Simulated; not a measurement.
# FeC2N2S2, LDA: a self-consistent calculation at fixed positions

Program: an electronic-structure code (development build), plane waves with its own PAW datasets. The cell is a known structure type with other elements put in, at an estimated volume. It was generated, and needn't be a real material.

## Input

Lengths are in Å, energies in eV and positions fractional. Keys for the starting density, mixing and convergence are left out.

```yaml
crystal:
  lattice:
    - [0.0, 3.76482442, 0.0]
    - [5.35453341, -1.88241221, 0.0]
    - [1.70328931, 0.0, -5.99453747]
  atoms:
    - { symbol: Fe, position: [0.0, 0.0, 0.0] }
    - { symbol: C, position: [0.76443, 0.52886, 0.78138] }
    - { symbol: C, position: [0.23557, 0.47114, 0.21862] }
    - { symbol: "N", position: [0.86195, 0.7239, 0.82706] }
    - { symbol: "N", position: [0.13805, 0.2761, 0.17294] }
    - { symbol: S, position: [0.61852, 0.23704, 0.73194] }
    - { symbol: S, position: [0.38148, 0.76296, 0.26806] }
kpoints:
  mp_grid: { grid: [5, 4, 3], shift: [0.5, 0.0, 0.5] }
magnetization:
  spin_polarized: false
scf:
  occupations: { method: fermi_dirac }
  lower_state_search: "off"
hamiltonian:
  pseudopotentials: { kind: paw }
  xc: lda
basis:
  ecutwfc: 420
```

## Result

- Free energy: -7389.7133 eV per cell, -1055.6733 eV per atom (its zero depends on the PAW datasets)
- Energy extrapolated to zero smearing: -7389.6668 eV per cell
- Valence electrons: 46
- k-points at the start of the run: 31
- Spin: not polarised

Electrons near each atom are the smooth valence density's integral over a sphere (radii in Å: Fe 1.40, C 1.06, N 1.02, S 1.32). The spheres may overlap, only waves up to 11 Å⁻¹ are summed, and the values aren't ionic charges.

| Atom | Electrons |
|---|---|
| Fe 1 | 15.49 |
| C 2 | 4.85 |
| C 3 | 4.85 |
| N 4 | 5.32 |
| N 5 | 5.32 |
| S 6 | 5.51 |
| S 7 | 5.51 |

Long-wave Fourier components of the smooth valence density, as its integral over the cell times exp(-iG·r), in electrons:

| h k l | d, Å | Re | Im |
|---|---|---|---|
| 0 0 1 | 5.995 | 18.9 | 0.00 |
| 0 1 0 | 5.151 | 7.03 | 0.00 |
| 0 1 1 | 4.573 | 11.4 | 0.00 |
| 1 0 0 | 3.536 | 13.0 | 0.00 |
| 1 -1 0 | 3.536 | 13.0 | 0.00 |
| 0 1 -1 | 3.466 | 11.8 | 0.00 |
| 1 0 1 | 3.179 | 1.34 | 0.00 |
| 1 -1 -1 | 3.179 | 1.34 | 0.00 |
| 0 0 2 | 2.997 | -1.29 | 0.00 |
| 0 1 2 | 2.967 | 8.75 | 0.00 |
| 1 0 -1 | 2.928 | 25.5 | 0.00 |
| 1 -1 1 | 2.928 | 25.5 | 0.00 |
| 0 2 1 | 2.643 | 12.9 | 0.00 |
| 0 2 0 | 2.575 | 4.37 | 0.00 |

This state isn't known to be the ground state.
